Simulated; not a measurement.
# Pb3Lu, a composed functional: a self-consistent calculation at fixed positions

Program: an electronic-structure code (development build), plane waves with its own PAW datasets. The cell matches entry 1522521 of the Crystallography Open Database, at 0.987 times its volume per atom.

## Input

Lengths are in Å, energies in eV and positions fractional. Keys for the starting density, mixing and convergence are left out.

```yaml
crystal:
  lattice:
    - [4.76463314, 0.0, 0.0]
    - [0.0, 4.76463314, 0.0]
    - [0.0, 0.0, 4.76463314]
  atoms:
    - { symbol: Pb, position: [0.0, 0.5, 0.5] }
    - { symbol: Pb, position: [0.5, 0.0, 0.5] }
    - { symbol: Pb, position: [0.5, 0.5, 0.0] }
    - { symbol: Lu, position: [0.0, 0.0, 0.0] }
kpoints:
  mp_grid: { grid: [4, 4, 4], shift: [0.0, 0.0, 0.0] }
magnetization:
  spin_polarized: false
scf:
  occupations: { method: fermi_dirac }
  lower_state_search: "off"
hamiltonian:
  pseudopotentials: { kind: paw }
  xc: { exchange: { rpbe: 0.23, slater: 0.77 }, correlation: lda }
basis:
  ecutwfc: 420
```

## Result

- Free energy: -49664.8866 eV per cell, -12416.2216 eV per atom (its zero depends on the PAW datasets)
- Energy extrapolated to zero smearing: -49664.8580 eV per cell
- Valence electrons: 67
- k-points at the start of the run: 10
- Spin: not polarised

Electrons near each atom are the smooth valence density's integral over a sphere (radii in Å: Pb 1.40, Lu 1.40). The spheres may overlap, only waves up to 11 Å⁻¹ are summed, and the values aren't ionic charges.

| Atom | Electrons |
|---|---|
| Pb 1 | 12.11 |
| Pb 2 | 12.11 |
| Pb 3 | 12.11 |
| Lu 4 | 22.80 |

Long-wave Fourier components of the smooth valence density, as its integral over the cell times exp(-iG·r), in electrons:

| h k l | d, Å | Re | Im |
|---|---|---|---|
| 0 0 1 | 4.765 | 10.3 | 0.00 |
| 0 1 0 | 4.765 | 10.3 | 0.00 |
| 1 0 0 | 4.765 | 10.3 | 0.00 |
| 0 1 1 | 3.369 | 9.79 | 0.00 |
| 0 1 -1 | 3.369 | 9.79 | 0.00 |
| 1 0 1 | 3.369 | 9.79 | 0.00 |
| 1 0 -1 | 3.369 | 9.79 | 0.00 |
| 1 1 0 | 3.369 | 9.79 | 0.00 |
| 1 -1 0 | 3.369 | 9.79 | 0.00 |
| 1 1 1 | 2.751 | 36.6 | 0.00 |
| 1 1 -1 | 2.751 | 36.6 | 0.00 |
| 1 -1 1 | 2.751 | 36.6 | 0.00 |
| 1 -1 -1 | 2.751 | 36.6 | 0.00 |
| 0 0 2 | 2.382 | 31.5 | 0.00 |

This state isn't known to be the ground state.
